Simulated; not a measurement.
# Sc, r2SCANh: a self-consistent calculation at fixed positions

Program: an electronic-structure code (development build), plane waves with its own PAW datasets. The cell is a known structure type with other elements put in, then strained and with its atoms displaced. It was generated, and needn't be a real material.

## Input

Lengths are in Å, energies in eV and positions fractional. Keys for the starting density, mixing and convergence are left out.

```yaml
crystal:
  lattice:
    - [-0.013803, 2.646537, 2.592148]
    - [2.608869, -0.032784, 2.611129]
    - [2.572478, 2.629127, 0.003607]
  atoms:
    - { symbol: Sc, position: [0.011242, 0.020284, 0.99555] }
kpoints:
  mp_grid: { grid: [4, 4, 4], shift: [0, 0, 0] }
magnetization:
  spin_polarized: false
scf:
  occupations: { method: fermi_dirac, width: 0.0692 }
hamiltonian:
  pseudopotentials: { kind: paw }
  xc: r2scanh
basis:
  ecutwfc: 500
```

## Result

The hybrid ran on the mesh above. Its free energy and density were then corrected to a 6×6×6 mesh, by adding the change that an r2SCAN run showed between the two meshes.

- Free energy: -2139.7152 eV per cell, -2139.7152 eV per atom (its zero depends on the PAW datasets)
- Valence electrons: 11
- k-points at the start of the run: 36
- Spin: not polarised

Electrons near each atom are the smooth valence density's integral over a sphere (radii in Å: Sc 1.40). The spheres may overlap, only waves up to 11 Å⁻¹ are summed, and the values aren't ionic charges.

| Atom | Electrons |
|---|---|
| Sc 1 | 9.12 |

Long-wave Fourier components of the smooth valence density, as its integral over the cell times exp(-iG·r), in electrons:

| h k l | d, Å | Re | Im |
|---|---|---|---|
| 0 1 0 | 3.055 | 6.16 | -0.79 |
| 1 0 0 | 3.026 | 6.14 | -0.43 |
| 1 1 1 | 3.005 | 6.03 | -1.04 |
| 0 0 1 | 2.999 | 6.11 | 0.17 |
| 1 0 1 | 2.654 | 5.56 | -0.24 |
| 1 1 0 | 2.600 | 5.36 | -1.08 |
| 0 1 1 | 2.597 | 5.44 | -0.54 |
| 1 -1 0 | 1.874 | 3.77 | 0.21 |
| 0 1 -1 | 1.863 | 3.69 | -0.58 |
| 2 1 1 | 1.852 | 3.60 | -0.88 |
| 1 2 1 | 1.845 | 3.52 | -1.08 |
| 1 1 2 | 1.839 | 3.62 | -0.52 |
| 1 0 -1 | 1.829 | 3.61 | -0.36 |
| 1 -1 1 | 1.606 | 2.81 | 0.24 |

This state isn't known to be the ground state.
